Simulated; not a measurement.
# Nd2Mn4Si4, r2SCAN: a self-consistent calculation at fixed positions

Program: an electronic-structure code (development build), plane waves with its own PAW datasets. The cell is strained, with displaced atoms. It was generated, and needn't be a real material.

## Input

Lengths are in Å, energies in eV and positions fractional. Keys for the starting density, mixing and convergence are left out.

```yaml
crystal:
  lattice:
    - [0.074807, 8.171566, 0.11208]
    - [4.179439, 0.037404, -0.033997]
    - [2.15314, 1.987879, -5.275191]
  atoms:
    - { symbol: Nd, position: [0.982143, 0.963599, 0.021486] }
    - { symbol: Nd, position: [0.489343, 0.016425, 0.998812] }
    - { symbol: Mn, position: [0.381305, 0.261811, 0.467755] }
    - { symbol: Mn, position: [0.862848, 0.248096, 0.513082] }
    - { symbol: Mn, position: [0.136589, 0.735473, 0.480492] }
    - { symbol: Mn, position: [0.637089, 0.757518, 0.509137] }
    - { symbol: Si, position: [0.176683, 0.392998, 0.234125] }
    - { symbol: Si, position: [0.682114, 0.377899, 0.233222] }
    - { symbol: Si, position: [0.31581, 0.620462, 0.773083] }
    - { symbol: Si, position: [0.806468, 0.628854, 0.740496] }
kpoints:
  mp_grid: { grid: [3, 5, 4], shift: [0.5, 0.5, 0.5] }
magnetization:
  spin_polarized: false
scf:
  occupations: { method: fermi_dirac }
  lower_state_search: standard
hamiltonian:
  pseudopotentials: { kind: paw }
  xc: r2scan
basis:
  ecutwfc: 500
```

## Result

- Free energy: -32857.8339 eV per cell, -3285.7834 eV per atom (its zero depends on the PAW datasets)
- Energy extrapolated to zero smearing: -32857.3122 eV per cell
- Valence electrons: 104
- k-points at the start of the run: 30
- Spin: not polarised

Electrons near each atom are the smooth valence density's integral over a sphere (radii in Å: Nd 1.40, Mn 1.40, Si 1.40). The spheres may overlap, only waves up to 11 Å⁻¹ are summed, and the values aren't ionic charges.

| Atom | Electrons |
|---|---|
| Nd 1 | 11.47 |
| Nd 2 | 11.48 |
| Mn 3 | 14.47 |
| Mn 4 | 14.58 |
| Mn 5 | 14.46 |
| Mn 6 | 14.64 |
| Si 7 | 3.60 |
| Si 8 | 3.54 |
| Si 9 | 3.43 |
| Si 10 | 3.69 |

Long-wave Fourier components of the smooth valence density, as its integral over the cell times exp(-iG·r), in electrons:

| h k l | d, Å | Re | Im |
|---|---|---|---|
| 1 0 0 | 7.691 | -1.28 | 1.85 |
| 0 0 1 | 5.284 | -30.6 | -3.81 |
| 1 0 1 | 5.263 | -3.74 | -1.95 |
| 0 1 1 | 3.909 | 12.1 | 0.21 |
| 0 1 0 | 3.863 | 10.0 | 1.22 |
| 2 0 0 | 3.846 | 7.25 | 2.84 |
| 1 0 -1 | 3.798 | 4.49 | -0.81 |
| 2 0 1 | 3.774 | 16.0 | 1.32 |
| 1 1 1 | 3.692 | 3.59 | 0.04 |
| 1 -1 0 | 3.620 | -1.19 | -1.24 |
| 1 -1 -1 | 3.308 | 4.60 | -1.50 |
| 1 1 0 | 3.306 | 0.19 | 5.54 |
| 2 1 1 | 2.948 | -24.3 | 3.08 |
| 2 -1 0 | 2.894 | -24.2 | 3.92 |

This state isn't known to be the ground state.
